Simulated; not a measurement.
# Cd4Se4Mn2, r2SCAN: a self-consistent calculation at fixed positions

Program: an electronic-structure code (development build), plane waves with its own PAW datasets. The cell is a known structure type with other elements put in, at an estimated volume. It was generated, and needn't be a real material.

## Input

Lengths are in Å, energies in eV and positions fractional. Keys for the starting density, mixing and convergence are left out.

```yaml
crystal:
  lattice:
    - [0.0, 0.0, 5.877796]
    - [6.573404, 0.0, 0.0]
    - [3.286702, 6.129485, -2.938898]
  atoms:
    - { symbol: Cd, position: [0.14753, 0.19177, 0.29506] }
    - { symbol: Cd, position: [0.85247, 0.80823, 0.70494] }
    - { symbol: Cd, position: [0.35247, 0.48683, 0.70494] }
    - { symbol: Cd, position: [0.64753, 0.51317, 0.29506] }
    - { symbol: Se, position: [0.89752, 0.29268, 0.79504] }
    - { symbol: Se, position: [0.10248, 0.70732, 0.20496] }
    - { symbol: Se, position: [0.60248, 0.08772, 0.20496] }
    - { symbol: Se, position: [0.39752, 0.91228, 0.79504] }
    - { symbol: Mn, position: [0.25, 0.0, 0.0] }
    - { symbol: Mn, position: [0.75, 0.0, 0.0] }
kpoints:
  mp_grid: { grid: [4, 3, 3], shift: [0.0, 0.0, 0.5] }
magnetization:
  spin_polarized: false
scf:
  occupations: { method: fermi_dirac }
  lower_state_search: "off"
hamiltonian:
  pseudopotentials: { kind: paw }
  xc: r2scan
basis:
  ecutwfc: 500
```

## Result

- Free energy: -62792.8576 eV per cell, -6279.2858 eV per atom (its zero depends on the PAW datasets)
- Energy extrapolated to zero smearing: -62792.7562 eV per cell
- Valence electrons: 174
- k-points at the start of the run: 14
- Spin: not polarised

Electrons near each atom are the smooth valence density's integral over a sphere (radii in Å: Cd 1.40, Se 1.40, Mn 1.40). The spheres may overlap, only waves up to 11 Å⁻¹ are summed, and the values aren't ionic charges.

| Atom | Electrons |
|---|---|
| Cd 1 | 18.57 |
| Cd 2 | 18.57 |
| Cd 3 | 18.57 |
| Cd 4 | 18.57 |
| Se 5 | 15.16 |
| Se 6 | 15.16 |
| Se 7 | 15.16 |
| Se 8 | 15.16 |
| Mn 9 | 14.94 |
| Mn 10 | 14.94 |

Long-wave Fourier components of the smooth valence density, as its integral over the cell times exp(-iG·r), in electrons:

| h k l | d, Å | Re | Im |
|---|---|---|---|
| 0 0 1 | 6.130 | 23.2 | 0.00 |
| 0 1 0 | 5.793 | 21.0 | 0.00 |
| 0 1 1 | 5.793 | 21.0 | 0.00 |
| 1 1 1 | 3.564 | -5.42 | 0.00 |
| 1 1 -1 | 3.564 | 5.41 | 0.00 |
| 1 -1 0 | 3.564 | 5.42 | 0.00 |
| 1 -1 -2 | 3.564 | -5.41 | 0.00 |
| 0 1 2 | 3.470 | 45.6 | 0.00 |
| 0 1 -1 | 3.470 | 45.6 | 0.00 |
| 0 2 1 | 3.287 | -36.2 | 0.00 |
| 0 0 2 | 3.065 | -62.1 | 0.00 |
| 2 0 -1 | 2.939 | 75.4 | 0.00 |
| 0 2 0 | 2.897 | 18.0 | 0.00 |
| 0 2 2 | 2.897 | 18.0 | 0.00 |

This state isn't known to be the ground state.
